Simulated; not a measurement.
# AlSe, r2SCAN: a self-consistent calculation at fixed positions

Program: an electronic-structure code (development build), plane waves with its own PAW datasets. The cell is a known structure type with other elements put in, at an estimated volume. It was generated, and needn't be a real material.

## Input

Lengths are in Å, energies in eV and positions fractional. Keys for the starting density, mixing and convergence are left out.

```yaml
crystal:
  lattice:
    - [0.0, 2.762461, 2.762461]
    - [2.762461, 0.0, 2.762461]
    - [2.762461, 2.762461, 0.0]
  atoms:
    - { symbol: Al, position: [0.0, 0.0, 0.0] }
    - { symbol: Se, position: [0.25, 0.25, 0.25] }
kpoints:
  mp_grid: { grid: [6, 6, 6], shift: [0.0, 0.0, 0.0] }
magnetization:
  spin_polarized: false
scf:
  occupations: { method: fermi_dirac, width: 0.0998 }
  lower_state_search: "off"
hamiltonian:
  pseudopotentials: { kind: paw }
  xc: r2scan
basis:
  ecutwfc: 500
```

## Result

- Free energy: -6018.6301 eV per cell, -3009.3150 eV per atom (its zero depends on the PAW datasets)
- Energy extrapolated to zero smearing: -6018.6041 eV per cell
- Valence electrons: 19
- k-points at the start of the run: 16
- Spin: not polarised

Electrons near each atom are the smooth valence density's integral over a sphere (radii in Å: Al 1.40, Se 1.40). The spheres may overlap, only waves up to 11 Å⁻¹ are summed, and the values aren't ionic charges.

| Atom | Electrons |
|---|---|
| Al 1 | 2.31 |
| Se 2 | 15.34 |

Long-wave Fourier components of the smooth valence density, as its integral over the cell times exp(-iG·r), in electrons:

| h k l | d, Å | Re | Im |
|---|---|---|---|
| 0 0 1 | 3.190 | 0.59 | -11.3 |
| 0 1 0 | 3.190 | 0.59 | -11.3 |
| 1 0 0 | 3.190 | 0.59 | -11.3 |
| 1 1 1 | 3.190 | 0.59 | 11.3 |
| 0 1 1 | 2.763 | -10.0 | 0.00 |
| 1 0 1 | 2.763 | -10.0 | 0.00 |
| 1 1 0 | 2.763 | -10.0 | 0.00 |
| 0 1 -1 | 1.953 | 7.48 | 0.00 |
| 1 0 -1 | 1.953 | 7.48 | 0.00 |
| 1 1 2 | 1.953 | 7.48 | 0.00 |
| 1 -1 0 | 1.953 | 7.48 | 0.00 |
| 1 2 1 | 1.953 | 7.48 | 0.00 |
| 2 1 1 | 1.953 | 7.48 | 0.00 |
| 0 1 2 | 1.666 | -0.20 | 6.32 |

This state isn't known to be the ground state.
